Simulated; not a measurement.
# Br2Pd2Cl2, PBE: a self-consistent calculation at fixed positions

Program: an electronic-structure code (development build), plane waves with its own PAW datasets. The cell is a known structure type with other elements put in, at an estimated volume. It was generated, and needn't be a real material.

## Input

Lengths are in Å, energies in eV and positions fractional. Keys for the starting density, mixing and convergence are left out.

```yaml
crystal:
  lattice:
    - [4.036673, 0.0, 0.0]
    - [0.0, 3.49845, 0.0]
    - [0.0, 0.0, 8.023695]
  atoms:
    - { symbol: Br, position: [0.0, 0.5, 0.121] }
    - { symbol: Br, position: [0.5, 0.0, 0.879] }
    - { symbol: Pd, position: [0.0, 0.0, 0.97] }
    - { symbol: Pd, position: [0.5, 0.5, 0.03] }
    - { symbol: Cl, position: [0.0, 0.0, 0.345] }
    - { symbol: Cl, position: [0.5, 0.5, 0.655] }
kpoints:
  mp_grid: { grid: [5, 5, 3], shift: [0.0, 0.0, 0.0] }
magnetization:
  spin_polarized: false
scf:
  occupations: { method: cold, width: 0.0717 }
  lower_state_search: "off"
hamiltonian:
  pseudopotentials: { kind: paw }
  xc: pbe
basis:
  ecutwfc: 420
```

## Result

- Free energy: -21657.7055 eV per cell, -3609.6176 eV per atom (its zero depends on the PAW datasets)
- Energy extrapolated to zero smearing: -21657.7047 eV per cell
- Valence electrons: 64
- k-points at the start of the run: 18
- Spin: not polarised

Electrons near each atom are the smooth valence density's integral over a sphere (radii in Å: Br 1.40, Pd 1.40, Cl 1.28). The spheres may overlap, only waves up to 11 Å⁻¹ are summed, and the values aren't ionic charges.

| Atom | Electrons |
|---|---|
| Br 1 | 7.70 |
| Br 2 | 7.70 |
| Pd 3 | 18.77 |
| Pd 4 | 18.77 |
| Cl 5 | 6.20 |
| Cl 6 | 6.20 |

Long-wave Fourier components of the smooth valence density, as its integral over the cell times exp(-iG·r), in electrons:

| h k l | d, Å | Re | Im |
|---|---|---|---|
| 0 0 1 | 8.024 | 34.4 | 0.00 |
| 0 0 2 | 4.012 | 22.8 | 0.00 |
| 1 0 1 | 3.606 | 0.00 | -7.29 |
| 1 0 -1 | 3.606 | 0.00 | 7.29 |
| 0 1 1 | 3.207 | 0.00 | 2.39 |
| 0 1 -1 | 3.207 | 0.00 | -2.39 |
| 1 0 2 | 2.845 | 0.00 | 9.10 |
| 1 0 -2 | 2.845 | 0.00 | -9.10 |
| 0 0 3 | 2.675 | 20.9 | 0.00 |
| 1 1 0 | 2.644 | 22.4 | 0.00 |
| 1 -1 0 | 2.644 | 22.4 | 0.00 |
| 0 1 2 | 2.637 | 0.00 | 17.2 |
| 0 1 -2 | 2.637 | 0.00 | -17.2 |
| 1 1 1 | 2.511 | 14.0 | 0.00 |

This state isn't known to be the ground state.
